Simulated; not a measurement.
# Sb4O10, r2SCAN: a self-consistent calculation at fixed positions

Program: an electronic-structure code (development build), plane waves with its own PAW datasets. The cell is a slab in vacuum. It was generated, and needn't be a real material.

## Input

Lengths are in Å, energies in eV and positions fractional. Keys for the starting density, mixing and convergence are left out.

```yaml
crystal:
  lattice:
    - [5.348145, 0.0, 0.0]
    - [-1.515102, 6.492946, 0.0]
    - [0.0, 0.0, 20.7535159]
  atoms:
    - { symbol: Sb, position: [0.25526, 0.143767, 0.53853637] }
    - { symbol: Sb, position: [0.146515, 0.633963, 0.47253601] }
    - { symbol: Sb, position: [0.647417, 0.468638, 0.57926768] }
    - { symbol: Sb, position: [0.819169, 0.224775, 0.42272569] }
    - { symbol: O, position: [0.329796, 0.422518, 0.52915193] }
    - { symbol: O, position: [0.091518, 0.401357, 0.40956916] }
    - { symbol: O, position: [0.560715, 0.139705, 0.59043084] }
    - { symbol: O, position: [0.875167, 0.49567, 0.49926451] }
    - { symbol: O, position: [0.02814, 0.743863, 0.41579776] }
    - { symbol: O, position: [0.462722, 0.142525, 0.45514425] }
    - { symbol: O, position: [0.942461, 0.080056, 0.49128796] }
    - { symbol: O, position: [0.541769, 0.710203, 0.4526285] }
    - { symbol: O, position: [0.193696, 0.785192, 0.54197918] }
    - { symbol: O, position: [0.665441, 0.762966, 0.57703351] }
kpoints:
  mp_grid: { grid: [4, 3, 1], shift: [0.5, 0.0, 0.0] }
magnetization:
  spin_polarized: false
scf:
  occupations: { method: fermi_dirac, width: 0.0531 }
  lower_state_search: "off"
hamiltonian:
  pseudopotentials: { kind: paw }
  xc: r2scan
efield:
  axis: 3
  dipole_correction: true
basis:
  ecutwfc: 500
```

## Result

- Free energy: -31655.0975 eV per cell, -2261.0784 eV per atom (its zero depends on the PAW datasets)
- Energy extrapolated to zero smearing: -31655.0429 eV per cell
- Valence electrons: 120
- k-points at the start of the run: 6
- Spin: not polarised

Electrons near each atom are the smooth valence density's integral over a sphere (radii in Å: Sb 1.40, O 0.95). The spheres may overlap, only waves up to 11 Å⁻¹ are summed, and the values aren't ionic charges.

| Atom | Electrons |
|---|---|
| Sb 1 | 13.86 |
| Sb 2 | 16.16 |
| Sb 3 | 13.45 |
| Sb 4 | 14.05 |
| O 5 | 5.92 |
| O 6 | 5.97 |
| O 7 | 5.59 |
| O 8 | 6.10 |
| O 9 | 5.93 |
| O 10 | 5.69 |
| O 11 | 5.79 |
| O 12 | 5.37 |
| O 13 | 5.80 |
| O 14 | 5.45 |

Long-wave Fourier components of the smooth valence density, as its integral over the cell times exp(-iG·r), in electrons:

| h k l | d, Å | Re | Im |
|---|---|---|---|
| 0 0 1 | 20.753 | -110 | -0.26 |
| 0 0 2 | 10.377 | 84.6 | 0.47 |
| 0 0 3 | 6.918 | -50.3 | -0.60 |
| 0 1 0 | 6.493 | -14.0 | -10.3 |
| 0 1 1 | 6.197 | 12.1 | 8.77 |
| 0 1 -1 | 6.197 | 13.2 | 8.90 |
| 0 1 2 | 5.504 | -8.40 | -4.88 |
| 0 1 -2 | 5.504 | -9.59 | -5.01 |
| 1 0 0 | 5.208 | 4.42 | -2.27 |
| 0 0 4 | 5.188 | 16.8 | 0.57 |
| 1 0 1 | 5.052 | -6.15 | -9.47 |
| 1 0 -1 | 5.052 | -3.15 | 17.7 |
| 0 1 3 | 4.734 | 4.54 | 0.14 |
| 0 1 -3 | 4.734 | 4.12 | 0.08 |

This state isn't known to be the ground state.
